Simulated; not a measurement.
# NaYO2, PBE: a self-consistent calculation at fixed positions

Program: an electronic-structure code (development build), plane waves with its own PAW datasets. The cell is a known structure type with other elements put in, then strained and with its atoms displaced. It was generated, and needn't be a real material.

## Input

Lengths are in Å, energies in eV and positions fractional. Keys for the starting density, mixing and convergence are left out.

```yaml
crystal:
  lattice:
    - [3.369537, -0.000954, -0.000323]
    - [-1.685595, 2.917837, 0.000337]
    - [-2.0e-06, -1.944556, 5.774196]
  atoms:
    - { symbol: Na, position: [0.48152, 0.968019, 0.506063] }
    - { symbol: "Y", position: [0.026825, 0.986146, 0.999082] }
    - { symbol: O, position: [0.197338, 0.478824, 0.783152] }
    - { symbol: O, position: [0.664995, 0.439659, 0.203672] }
kpoints:
  mp_grid: { grid: [6, 6, 3], shift: [0.0, 0.5, 0.0] }
magnetization:
  spin_polarized: false
scf:
  occupations: { method: fermi_dirac }
  lower_state_search: "off"
hamiltonian:
  pseudopotentials: { kind: paw }
  xc: pbe
basis:
  ecutwfc: 420
```

## Result

- Free energy: -6475.8767 eV per cell, -1618.9692 eV per atom (its zero depends on the PAW datasets)
- Energy extrapolated to zero smearing: -6475.8767 eV per cell
- Valence electrons: 32
- k-points at the start of the run: 54
- Spin: not polarised

Electrons near each atom are the smooth valence density's integral over a sphere (radii in Å: Na 1.40, Y 1.40, O 0.95). The spheres may overlap, only waves up to 11 Å⁻¹ are summed, and the values aren't ionic charges.

| Atom | Electrons |
|---|---|
| Na 1 | 8.32 |
| Y 2 | 9.26 |
| O 3 | 5.68 |
| O 4 | 5.71 |

Long-wave Fourier components of the smooth valence density, as the integral over the cell of the density times exp(-iG·r), in electrons:

| h k l | d, Å | Re | Im |
|---|---|---|---|
| 0 0 1 | 5.774 | 3.39 | 0.49 |
| 0 0 2 | 2.887 | 3.83 | -1.09 |
| 1 -1 0 | 2.878 | -1.83 | -0.76 |
| 0 1 -1 | 2.877 | -2.45 | -1.38 |
| 1 0 0 | 2.877 | -2.37 | -1.98 |
| 1 -1 1 | 2.766 | 2.85 | -3.82 |
| 0 1 0 | 2.765 | 2.81 | -0.47 |
| 1 0 -1 | 2.765 | 3.22 | -3.12 |
| 1 -1 -1 | 2.421 | 17.3 | -0.30 |
| 0 1 -2 | 2.419 | 16.9 | 3.20 |
| 1 0 1 | 2.419 | 16.4 | 3.15 |
| 1 -1 2 | 2.232 | -5.36 | -0.76 |
| 0 1 1 | 2.232 | -4.61 | -1.35 |
| 1 0 -2 | 2.232 | -4.70 | -2.67 |

This state isn't known to be the ground state.
